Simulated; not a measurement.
# F6I2Sn4, a composed functional: a self-consistent calculation at fixed positions

Program: an electronic-structure code (development build), plane waves with its own PAW datasets. The cell is disordered. It was generated, and needn't be a real material.

## Input

Lengths are in Å, energies in eV and positions fractional. Keys for the starting density, mixing and convergence are left out.

```yaml
crystal:
  lattice:
    - [6.329806, 1.00865, -0.352043]
    - [-0.313481, 6.358708, 0.765042]
    - [0.287444, 1.074537, 7.313652]
  atoms:
    - { symbol: F, position: [0.020508, 0.078926, 0.556019] }
    - { symbol: F, position: [0.805832, 0.537059, 0.163153] }
    - { symbol: F, position: [0.461492, 0.73833, 0.829269] }
    - { symbol: F, position: [0.557967, 0.431358, 0.017844] }
    - { symbol: I, position: [0.034281, 0.70007, 0.837613] }
    - { symbol: I, position: [0.589346, 0.114579, 0.607645] }
    - { symbol: F, position: [0.11761, 0.810903, 0.163473] }
    - { symbol: F, position: [0.855741, 0.963132, 0.281602] }
    - { symbol: Sn, position: [0.170097, 0.479262, 0.478483] }
    - { symbol: Sn, position: [0.655831, 0.635647, 0.516554] }
    - { symbol: Sn, position: [0.944472, 0.189909, 0.917881] }
    - { symbol: Sn, position: [0.482538, 0.000536, 0.077004] }
kpoints:
  mp_grid: { grid: [3, 3, 3], shift: [0.5, 0.5, 0.5] }
magnetization:
  spin_polarized: false
scf:
  occupations: { method: gaussian, width: 0.0406 }
  lower_state_search: "off"
hamiltonian:
  pseudopotentials: { kind: paw }
  xc: { exchange: r2scan, correlation: pbe }
basis:
  ecutwfc: 500
```

## Result

- Free energy: -44056.6694 eV per cell, -3671.3891 eV per atom (its zero depends on the PAW datasets)
- Energy extrapolated to zero smearing: -44056.6686 eV per cell
- Valence electrons: 132
- k-points at the start of the run: 14
- Spin: not polarised

Electrons near each atom are the smooth valence density's integral over a sphere (radii in Å: F 0.96, I 1.40, Sn 1.40). The spheres may overlap, only waves up to 11 Å⁻¹ are summed, and the values aren't ionic charges.

| Atom | Electrons |
|---|---|
| F 1 | 6.63 |
| F 2 | 6.59 |
| F 3 | 6.64 |
| F 4 | 6.58 |
| I 5 | 14.88 |
| I 6 | 14.98 |
| F 7 | 6.64 |
| F 8 | 6.62 |
| Sn 9 | 11.77 |
| Sn 10 | 11.79 |
| Sn 11 | 11.75 |
| Sn 12 | 11.70 |

Long-wave Fourier components of the smooth valence density, as the integral over the cell of the density times exp(-iG·r), in electrons:

| h k l | d, Å | Re | Im |
|---|---|---|---|
| 0 0 1 | 7.142 | 2.55 | 11.7 |
| 1 0 0 | 6.385 | 5.69 | 14.1 |
| 0 1 0 | 6.159 | 4.89 | 10.7 |
| 0 1 1 | 5.414 | 7.61 | 5.14 |
| 1 0 -1 | 4.809 | 1.67 | -2.25 |
| 1 0 1 | 4.713 | 5.58 | -2.23 |
| 1 1 0 | 4.680 | 1.26 | 9.13 |
| 1 1 1 | 4.292 | 7.45 | -6.84 |
| 1 -1 0 | 4.221 | -11.1 | -0.34 |
| 0 1 -1 | 4.159 | 3.06 | 5.36 |
| 1 -1 -1 | 3.985 | -5.50 | -6.36 |
| 1 1 -1 | 3.622 | 12.1 | -12.2 |
| 0 0 2 | 3.571 | 20.8 | -8.63 |
| 0 1 2 | 3.512 | -18.8 | -32.0 |

This state isn't known to be the ground state.
